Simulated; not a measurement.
# Cu4Si4Ho4, PBE: a self-consistent calculation at fixed positions

Program: an electronic-structure code (development build), plane waves with its own PAW datasets. The cell is strained, with displaced atoms. It was generated, and needn't be a real material.

## Input

Lengths are in Å, energies in eV and positions fractional. Keys for the starting density, mixing and convergence are left out.

```yaml
crystal:
  lattice:
    - [6.251765, 3.602108, -0.026546]
    - [-2.131425, 3.684386, -0.025321]
    - [4.190507, -0.093749, 7.570907]
  atoms:
    - { symbol: Cu, position: [0.032479, 0.625745, 0.265794] }
    - { symbol: Cu, position: [0.536287, 0.135057, 0.261717] }
    - { symbol: Cu, position: [0.463531, 0.835836, 0.737621] }
    - { symbol: Cu, position: [0.962645, 0.350899, 0.753797] }
    - { symbol: Si, position: [0.30931, 0.363813, 0.743352] }
    - { symbol: Si, position: [0.80157, 0.841464, 0.736851] }
    - { symbol: Si, position: [0.225907, 0.14229, 0.251782] }
    - { symbol: Si, position: [0.701709, 0.632004, 0.243523] }
    - { symbol: Ho, position: [0.996776, 0.986714, 0.00024] }
    - { symbol: Ho, position: [0.504451, 0.523215, 0.009998] }
    - { symbol: Ho, position: [0.251261, 0.766286, 0.505224] }
    - { symbol: Ho, position: [0.769914, 0.212008, 0.463336] }
kpoints:
  mp_grid: { grid: [3, 5, 3], shift: [0.5, 0.5, 0.5] }
magnetization:
  spin_polarized: false
scf:
  occupations: { method: fermi_dirac }
  lower_state_search: "off"
hamiltonian:
  pseudopotentials: { kind: paw }
  xc: pbe
basis:
  ecutwfc: 420
```

## Result

- Free energy: -74318.1530 eV per cell, -6193.1794 eV per atom (its zero depends on the PAW datasets)
- Energy extrapolated to zero smearing: -74316.7496 eV per cell
- Valence electrons: 176
- k-points at the start of the run: 23
- Spin: not polarised

Electrons near each atom are the smooth valence density's integral over a sphere (radii in Å: Cu 1.40, Si 1.40, Ho 1.40). The spheres may overlap, only waves up to 11 Å⁻¹ are summed, and the values aren't ionic charges.

| Atom | Electrons |
|---|---|
| Cu 1 | 18.66 |
| Cu 2 | 18.84 |
| Cu 3 | 18.71 |
| Cu 4 | 18.64 |
| Si 5 | 3.39 |
| Si 6 | 3.33 |
| Si 7 | 3.43 |
| Si 8 | 3.46 |
| Ho 9 | 18.91 |
| Ho 10 | 18.93 |
| Ho 11 | 18.94 |
| Ho 12 | 18.97 |

Long-wave Fourier components of the smooth valence density, as its integral over the cell times exp(-iG·r), in electrons:

| h k l | d, Å | Re | Im |
|---|---|---|---|
| 0 0 1 | 7.571 | -3.96 | -4.94 |
| 1 0 0 | 6.532 | 1.66 | 1.22 |
| 1 0 1 | 6.495 | 4.20 | 2.95 |
| 1 0 -1 | 4.150 | -5.14 | 1.08 |
| 1 0 2 | 4.122 | -6.32 | 5.51 |
| 0 1 -1 | 4.110 | -0.16 | 1.89 |
| 0 1 0 | 4.085 | 3.26 | 4.38 |
| 0 0 2 | 3.785 | -9.90 | 7.12 |
| 1 -1 1 | 3.669 | 21.7 | 2.71 |
| 1 1 0 | 3.663 | 29.6 | -3.37 |
| 2 0 1 | 3.607 | 26.7 | -1.57 |
| 1 1 -1 | 3.316 | -48.2 | -4.01 |
| 1 -1 2 | 3.310 | 45.6 | -9.67 |
| 1 -1 0 | 3.293 | -41.0 | 7.55 |

This state isn't known to be the ground state.
